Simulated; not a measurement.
# K3Au3Sb2, PBE: a self-consistent calculation at fixed positions

Program: an electronic-structure code (development build), plane waves with its own PAW datasets. The cell is strained, with displaced atoms. It was generated, and needn't be a real material.

## Input

Lengths are in Å, energies in eV and positions fractional. Keys for the starting density, mixing and convergence are left out.

```yaml
crystal:
  lattice:
    - [6.436795, 0.01929, 0.019117]
    - [-3.201692, 5.520472, 0.014287]
    - [-3.190704, 1.865595, 7.444808]
  atoms:
    - { symbol: K, position: [0.494893, 0.500064, 0.512757] }
    - { symbol: Au, position: [0.494189, 0.973616, 0.996109] }
    - { symbol: Au, position: [0.992061, 0.503124, 0.010182] }
    - { symbol: Au, position: [0.462005, 0.46535, 0.001249] }
    - { symbol: Sb, position: [0.253436, 0.754604, 0.73616] }
    - { symbol: Sb, position: [0.753287, 0.248703, 0.278454] }
    - { symbol: K, position: [0.100762, 0.925048, 0.24144] }
    - { symbol: K, position: [0.896288, 0.07319, 0.776513] }
kpoints:
  mp_grid: { grid: [4, 4, 3], shift: [0.5, 0.5, 0.5] }
magnetization:
  spin_polarized: false
scf:
  occupations: { method: fermi_dirac }
  lower_state_search: "off"
hamiltonian:
  pseudopotentials: { kind: paw }
  xc: pbe
basis:
  ecutwfc: 420
```

## Result

- Free energy: -57033.7909 eV per cell, -7129.2239 eV per atom (its zero depends on the PAW datasets)
- Energy extrapolated to zero smearing: -57033.7905 eV per cell
- Valence electrons: 114
- k-points at the start of the run: 24
- Spin: not polarised

Electrons near each atom are the smooth valence density's integral over a sphere (radii in Å: K 1.40, Au 1.40, Sb 1.40). The spheres may overlap, only waves up to 11 Å⁻¹ are summed, and the values aren't ionic charges.

| Atom | Electrons |
|---|---|
| K 1 | 7.78 |
| Au 2 | 17.79 |
| Au 3 | 17.77 |
| Au 4 | 17.80 |
| Sb 5 | 13.20 |
| Sb 6 | 13.12 |
| K 7 | 7.83 |
| K 8 | 7.83 |

Long-wave Fourier components of the smooth valence density, as its integral over the cell times exp(-iG·r), in electrons:

| h k l | d, Å | Re | Im |
|---|---|---|---|
| 0 0 1 | 7.446 | 42.8 | -0.15 |
| 1 0 0 | 5.423 | -11.5 | -3.74 |
| 1 -1 -1 | 5.384 | -6.71 | 0.89 |
| 0 1 0 | 5.357 | -9.93 | -0.45 |
| 0 1 1 | 4.973 | -25.4 | 1.41 |
| 1 0 -1 | 4.971 | -23.2 | -1.46 |
| 1 -1 0 | 4.971 | -26.8 | 1.78 |
| 1 0 1 | 3.965 | 7.41 | -5.80 |
| 1 -1 -2 | 3.935 | 10.2 | 2.77 |
| 0 1 -1 | 3.913 | 9.08 | -0.85 |
| 0 0 2 | 3.723 | 15.3 | 0.94 |
| 0 1 2 | 3.490 | -22.4 | 3.47 |
| 1 -1 1 | 3.481 | -25.1 | 2.06 |
| 1 0 -2 | 3.471 | -20.4 | -2.38 |

This state isn't known to be the ground state.
